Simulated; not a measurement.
# As4Cd4CaSr, PBE: a self-consistent calculation at fixed positions

Program: an electronic-structure code (development build), plane waves with its own PAW datasets. The cell is a crystal's, with a point defect. It was generated, and needn't be a real material.

## Input

Lengths are in Å, energies in eV and positions fractional. Keys for the starting density, mixing and convergence are left out.

```yaml
crystal:
  lattice:
    - [6.743322, 4.085097, -0.247168]
    - [-2.111791, 3.849568, -0.048134]
    - [4.26474, -0.067172, 7.225556]
  atoms:
    - { symbol: As, position: [0.037737, 0.627644, 0.265452] }
    - { symbol: As, position: [0.537352, 0.172865, 0.242339] }
    - { symbol: As, position: [0.463777, 0.909919, 0.720495] }
    - { symbol: As, position: [0.937438, 0.402551, 0.750368] }
    - { symbol: Cd, position: [0.350143, 0.297199, 0.631191] }
    - { symbol: Cd, position: [0.857703, 0.815052, 0.610607] }
    - { symbol: Cd, position: [0.182518, 0.202335, 0.389562] }
    - { symbol: Cd, position: [0.632592, 0.68088, 0.36093] }
    - { symbol: Ca, position: [0.994293, 0.995835, 0.005054] }
    - { symbol: Sr, position: [0.516595, 0.532837, 0.991945] }
kpoints:
  mp_grid: { grid: [3, 4, 3], shift: [0.5, 0.5, 0.5] }
magnetization:
  spin_polarized: false
scf:
  occupations: { method: fermi_dirac }
  lower_state_search: "off"
hamiltonian:
  pseudopotentials: { kind: paw }
  xc: pbe
basis:
  ecutwfc: 420
```

## Result

- Free energy: -57808.0166 eV per cell, -5780.8017 eV per atom (its zero depends on the PAW datasets)
- Energy extrapolated to zero smearing: -57808.0158 eV per cell
- Valence electrons: 160
- k-points at the start of the run: 18
- Spin: not polarised

Electrons near each atom are the smooth valence density's integral over a sphere (radii in Å: As 1.40, Cd 1.40, Ca 1.40, Sr 1.40). The spheres may overlap, only waves up to 11 Å⁻¹ are summed, and the values aren't ionic charges.

| Atom | Electrons |
|---|---|
| As 1 | 14.08 |
| As 2 | 14.26 |
| As 3 | 14.27 |
| As 4 | 14.13 |
| Cd 5 | 18.90 |
| Cd 6 | 18.84 |
| Cd 7 | 18.80 |
| Cd 8 | 18.84 |
| Ca 9 | 8.33 |
| Sr 10 | 8.05 |

Long-wave Fourier components of the smooth valence density, as its integral over the cell times exp(-iG·r), in electrons:

| h k l | d, Å | Re | Im |
|---|---|---|---|
| 0 0 1 | 7.313 | -38.9 | -0.61 |
| 1 0 0 | 7.115 | -4.44 | -0.33 |
| 1 0 1 | 6.753 | 0.69 | 8.32 |
| 1 0 -1 | 4.265 | 2.46 | 2.04 |
| 0 1 -1 | 4.224 | -2.73 | -4.68 |
| 0 1 0 | 4.179 | -1.99 | -2.39 |
| 1 0 2 | 4.033 | 8.00 | -0.59 |
| 2 0 1 | 3.933 | -39.1 | -4.34 |
| 1 1 0 | 3.901 | -45.3 | 3.37 |
| 1 -1 1 | 3.764 | -37.4 | -3.24 |
| 0 0 2 | 3.656 | -30.7 | -3.01 |
| 2 0 0 | 3.558 | 30.6 | 4.69 |
| 1 1 -1 | 3.513 | 32.8 | 2.64 |
| 2 0 2 | 3.377 | 28.2 | -6.70 |

This state isn't known to be the ground state.
